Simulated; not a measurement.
# Cu2SnCe, PBE: a self-consistent calculation at fixed positions

Program: an electronic-structure code (development build), plane waves with its own PAW datasets. The cell is a known structure type with other elements put in, then strained and with its atoms displaced. It was generated, and needn't be a real material.

## Input

Lengths are in Å, energies in eV and positions fractional. Keys for the starting density, mixing and convergence are left out.

```yaml
crystal:
  lattice:
    - [-0.035105, 3.526695, 3.460971]
    - [3.292198, 0.063596, 3.362269]
    - [3.429054, 3.564848, -0.073259]
  atoms:
    - { symbol: Cu, position: [0.265853, 0.241792, 0.240491] }
    - { symbol: Cu, position: [0.759691, 0.755304, 0.737318] }
    - { symbol: Sn, position: [0.008784, 0.014668, 0.978188] }
    - { symbol: Ce, position: [0.471756, 0.51179, 0.505767] }
kpoints:
  mp_grid: { grid: [5, 5, 5], shift: [0.5, 0.5, 0.5] }
magnetization:
  spin_polarized: false
scf:
  occupations: { method: fermi_dirac }
  lower_state_search: "off"
hamiltonian:
  pseudopotentials: { kind: paw }
  xc: pbe
basis:
  ecutwfc: 420
```

## Result

- Free energy: -25851.3567 eV per cell, -6462.8392 eV per atom (its zero depends on the PAW datasets)
- Energy extrapolated to zero smearing: -25851.2649 eV per cell
- Valence electrons: 64
- k-points at the start of the run: 63
- Spin: not polarised

Electrons near each atom are the smooth valence density's integral over a sphere (radii in Å: Cu 1.40, Sn 1.40, Ce 1.40). The spheres may overlap, only waves up to 11 Å⁻¹ are summed, and the values aren't ionic charges.

| Atom | Electrons |
|---|---|
| Cu 1 | 18.42 |
| Cu 2 | 18.42 |
| Sn 3 | 12.21 |
| Ce 4 | 9.37 |

Long-wave Fourier components of the smooth valence density, as its integral over the cell times exp(-iG·r), in electrons:

| h k l | d, Å | Re | Im |
|---|---|---|---|
| 0 0 1 | 4.075 | 2.86 | 1.63 |
| 1 0 0 | 4.015 | 2.77 | -1.72 |
| 1 1 1 | 3.957 | 2.92 | -0.56 |
| 0 1 0 | 3.861 | 4.71 | -0.41 |
| 1 0 1 | 3.513 | -16.1 | 1.91 |
| 1 1 0 | 3.445 | -16.2 | 1.46 |
| 0 1 1 | 3.374 | -16.2 | -2.63 |
| 1 0 -1 | 2.474 | 35.6 | -4.59 |
| 1 1 2 | 2.470 | 35.9 | 2.74 |
| 2 1 1 | 2.470 | 35.8 | -1.87 |
| 0 1 -1 | 2.449 | 35.5 | -3.20 |
| 1 -1 0 | 2.398 | 34.8 | -1.38 |
| 1 2 1 | 2.352 | 34.4 | -0.47 |
| 1 0 2 | 2.130 | 4.48 | 1.07 |

This state isn't known to be the ground state.
